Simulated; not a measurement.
# CrF6K2Na, PBE +U: a self-consistent calculation at fixed positions

Program: an electronic-structure code (development build), plane waves with its own PAW datasets. The cell is disordered. It was generated, and needn't be a real material.

## Input

Lengths are in Å, energies in eV and positions fractional. Keys for the starting density, mixing and convergence are left out.

```yaml
crystal:
  lattice:
    - [5.727783, 0.124274, 0.150835]
    - [0.148122, 5.231028, -0.158069]
    - [-0.300731, 0.349992, 5.122724]
  atoms:
    - { symbol: Cr, position: [0.811638, 0.293866, 0.294863], spin: 3.0 }
    - { symbol: F, position: [0.138931, 0.094405, 0.207071] }
    - { symbol: F, position: [0.79805, 0.70657, 0.405002] }
    - { symbol: F, position: [0.058565, 0.823824, 0.491462] }
    - { symbol: F, position: [0.127916, 0.256197, 0.855736] }
    - { symbol: F, position: [0.321779, 0.032388, 0.968667] }
    - { symbol: F, position: [0.963575, 0.476784, 0.63073] }
    - { symbol: K, position: [0.419216, 0.523999, 0.606815] }
    - { symbol: K, position: [0.756248, 0.001218, 0.804719] }
    - { symbol: Na, position: [0.12496, 0.631902, 0.096696] }
kpoints:
  mp_grid: { grid: [3, 4, 4], shift: [0.5, 0.0, 0.0] }
magnetization:
  spin_polarized: true
  magnetic_field: -105.72
scf:
  occupations: { method: fermi_dirac }
hamiltonian:
  pseudopotentials: { kind: paw }
  xc: pbe
  hubbard:
    projectors: all-electron-ortho-atomic
    sites: [{ species: Cr, l: d, u_eff: 4.64 }]
basis:
  ecutwfc: 420
```

## Result

- Free energy: -12778.1948 eV per cell, -1277.8195 eV per atom (its zero depends on the PAW datasets)
- Energy extrapolated to zero smearing: -12778.1385 eV per cell
- Valence electrons: 83
- k-points at the start of the run: 26
- Spin: collinear
- Total spin moment of the cell: about -3.3 μB

Electrons near each atom are the smooth valence density's integral over a sphere (radii in Å: Cr 1.40, F 0.96, K 1.40, Na 1.40). The spheres may overlap, only waves up to 11 Å⁻¹ are summed, and the values aren't ionic charges. The spin moments are the program's own, from other spheres that don't overlap.

| Atom | Electrons | Spin moment, μB |
|---|---|---|
| Cr 1 | 12.99 | -3.69 |
| F 2 | 6.68 | 0.33 |
| F 3 | 6.70 | 0.17 |
| F 4 | 6.69 | 0.28 |
| F 5 | 6.67 | 0.36 |
| F 6 | 6.69 | 0.33 |
| F 7 | 6.68 | 0.21 |
| K 8 | 7.88 | -0.02 |
| K 9 | 7.90 | -0.03 |
| Na 10 | 8.28 | -0.01 |

Eigenvalues of the Hubbard occupation matrices (spin up; spin down):

- Cr 1 3d: 0.01 0.02 0.02 0.03 0.04; 0.90 0.95 0.98 0.99 0.99

Long-wave Fourier components of the smooth valence density, as its integral over the cell times exp(-iG·r), in electrons:

| h k l | d, Å | Re | Im |
|---|---|---|---|
| 1 0 0 | 5.721 | 24.7 | -0.87 |
| 0 1 0 | 5.225 | -2.10 | -4.99 |
| 0 0 1 | 5.137 | -4.40 | -4.05 |
| 1 1 0 | 3.959 | 0.07 | -4.11 |
| 1 0 -1 | 3.886 | -7.94 | -7.52 |
| 1 -1 0 | 3.765 | -4.86 | -2.45 |
| 1 0 1 | 3.762 | 2.10 | -22.9 |
| 0 1 1 | 3.735 | 11.7 | -8.86 |
| 0 1 -1 | 3.596 | 14.1 | -8.81 |
| 1 1 1 | 3.145 | -15.3 | -12.5 |
| 1 1 -1 | 3.127 | 0.34 | 6.66 |
| 1 -1 -1 | 3.110 | 6.87 | -2.73 |
| 1 -1 1 | 2.969 | -15.2 | 10.3 |
| 2 0 0 | 2.861 | -8.95 | -0.37 |

This state isn't known to be the ground state.
